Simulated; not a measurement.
# Mg2Ti2F6, r2SCAN: a self-consistent calculation at fixed positions

Program: an electronic-structure code (development build), plane waves with its own PAW datasets. The cell is a known structure type with other elements put in, then strained and with its atoms displaced. It was generated, and needn't be a real material.

## Input

Lengths are in Å, energies in eV and positions fractional. Keys for the starting density, mixing and convergence are left out.

```yaml
crystal:
  lattice:
    - [5.278284, 0.082762, 0.03521]
    - [-2.567468, 4.602468, -0.082629]
    - [-2.582978, 1.437749, 4.931276]
  atoms:
    - { symbol: Mg, position: [0.343335, 0.65188, 0.038921] }
    - { symbol: Mg, position: [0.631802, 0.344574, 0.937654] }
    - { symbol: Ti, position: [0.127511, 0.867525, 0.41509] }
    - { symbol: Ti, position: [0.842874, 0.140899, 0.564848] }
    - { symbol: F, position: [0.571443, 0.8024, 0.726814] }
    - { symbol: F, position: [0.207776, 0.014785, 0.738949] }
    - { symbol: F, position: [0.954262, 0.464828, 0.742305] }
    - { symbol: F, position: [0.437905, 0.24225, 0.252416] }
    - { symbol: F, position: [0.791277, 0.959675, 0.249661] }
    - { symbol: F, position: [0.034457, 0.560422, 0.274965] }
kpoints:
  mp_grid: { grid: [4, 4, 4], shift: [0.0, 0.0, 0.0] }
magnetization:
  spin_polarized: false
scf:
  occupations: { method: fermi_dirac }
  lower_state_search: "off"
hamiltonian:
  pseudopotentials: { kind: paw }
  xc: r2scan
basis:
  ecutwfc: 500
```

## Result

- Free energy: -13724.7886 eV per cell, -1372.4789 eV per atom (its zero depends on the PAW datasets)
- Energy extrapolated to zero smearing: -13724.6062 eV per cell
- Valence electrons: 86
- k-points at the start of the run: 36
- Spin: not polarised

Electrons near each atom are the smooth valence density's integral over a sphere (radii in Å: Mg 1.40, Ti 1.40, F 0.96). The spheres may overlap, only waves up to 11 Å⁻¹ are summed, and the values aren't ionic charges.

| Atom | Electrons |
|---|---|
| Mg 1 | 9.06 |
| Mg 2 | 8.98 |
| Ti 3 | 11.79 |
| Ti 4 | 11.41 |
| F 5 | 6.81 |
| F 6 | 6.80 |
| F 7 | 6.79 |
| F 8 | 6.78 |
| F 9 | 6.84 |
| F 10 | 6.81 |

Long-wave Fourier components of the smooth valence density, as its integral over the cell times exp(-iG·r), in electrons:

| h k l | d, Å | Re | Im |
|---|---|---|---|
| 0 0 1 | 4.969 | -4.03 | 0.12 |
| 0 1 0 | 4.467 | 5.58 | 1.10 |
| 1 0 0 | 4.436 | 5.41 | 1.00 |
| 1 -1 -1 | 4.300 | 4.06 | 2.78 |
| 1 0 -1 | 3.949 | -13.1 | -0.22 |
| 1 -1 0 | 3.913 | -11.8 | -2.18 |
| 0 1 1 | 3.891 | -14.1 | -0.12 |
| 0 1 -1 | 2.946 | -18.7 | -0.24 |
| 1 0 1 | 2.905 | -21.3 | -3.43 |
| 1 -1 -2 | 2.841 | -21.5 | 3.89 |
| 1 1 0 | 2.706 | 13.4 | 3.58 |
| 2 -1 -1 | 2.638 | 11.7 | 3.31 |
| 1 -2 -1 | 2.633 | 12.7 | 1.20 |
| 1 -1 1 | 2.519 | -3.60 | -2.64 |

This state isn't known to be the ground state.
